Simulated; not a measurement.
# Pd2Gd, PBE +U: a self-consistent calculation at fixed positions

Program: an electronic-structure code (development build), plane waves with its own PAW datasets. The cell matches entry 1542020 of the Crystallography Open Database, at 0.982 times its volume per atom.

## Input

Lengths are in Å, energies in eV and positions fractional. Keys for the starting density, mixing and convergence are left out.

```yaml
crystal:
  lattice:
    - [-2.0278583, 2.0278583, 4.89846291]
    - [2.0278583, -2.0278583, 4.89846291]
    - [2.0278583, 2.0278583, -4.89846291]
  atoms:
    - { symbol: Pd, position: [0.75, 0.25, 0.5] }
    - { symbol: Pd, position: [0.25, 0.75, 0.5] }
    - { symbol: Gd, position: [0.0, 0.0, 0.0] }
kpoints:
  mp_grid: { grid: [5, 5, 6], shift: [0.5, 0.5, 0.5] }
magnetization:
  spin_polarized: true
scf:
  occupations: { method: methfessel_paxton, width: 0.108 }
hamiltonian:
  pseudopotentials: { kind: paw }
  xc: pbe
  hubbard:
    projectors: all-electron-ortho-atomic
    sites:
      - { species: Gd, l: f, u_eff: 6.0 }
      - { species: Pd, l: d, u_eff: 0.67 }
basis:
  ecutwfc: 420
```

## Result

- Free energy: -23278.4337 eV per cell, -7759.4779 eV per atom (its zero depends on the PAW datasets)
- Energy extrapolated to zero smearing: -23278.4336 eV per cell
- Valence electrons: 54
- k-points at the start of the run: 45
- Spin: collinear
- Total spin moment of the cell: about 7.4 μB

Electrons near each atom are the smooth valence density's integral over a sphere (radii in Å: Pd 1.40, Gd 1.40). The spheres may overlap, only waves up to 11 Å⁻¹ are summed, and the values aren't ionic charges. The spin moments are the program's own, from other spheres that don't overlap.

| Atom | Electrons | Spin moment, μB |
|---|---|---|
| Pd 1 | 17.15 | -0.04 |
| Pd 2 | 17.15 | -0.04 |
| Gd 3 | 15.50 | 7.18 |

Long-wave Fourier components of the smooth valence density, as its integral over the cell times exp(-iG·r), in electrons:

| h k l | d, Å | Re | Im |
|---|---|---|---|
| 1 1 -1 | 4.899 | -16.5 | 0.00 |
| 0 1 0 | 3.747 | 12.1 | 0.00 |
| 0 1 -1 | 3.747 | 12.1 | 0.00 |
| 1 0 0 | 3.747 | 12.1 | 0.00 |
| 1 0 -1 | 3.747 | 12.1 | 0.00 |
| 0 0 1 | 2.868 | -12.4 | 0.00 |
| 1 -1 0 | 2.868 | -12.4 | 0.00 |
| 1 2 -2 | 2.544 | 8.81 | 0.00 |
| 1 2 -1 | 2.544 | 8.81 | 0.00 |
| 2 1 -2 | 2.544 | 8.81 | 0.00 |
| 2 1 -1 | 2.544 | 8.81 | 0.00 |
| 0 2 -1 | 2.475 | 28.1 | 0.00 |
| 1 1 0 | 2.475 | 28.1 | 0.00 |
| 1 1 -2 | 2.475 | 28.1 | 0.00 |

This state isn't known to be the ground state.
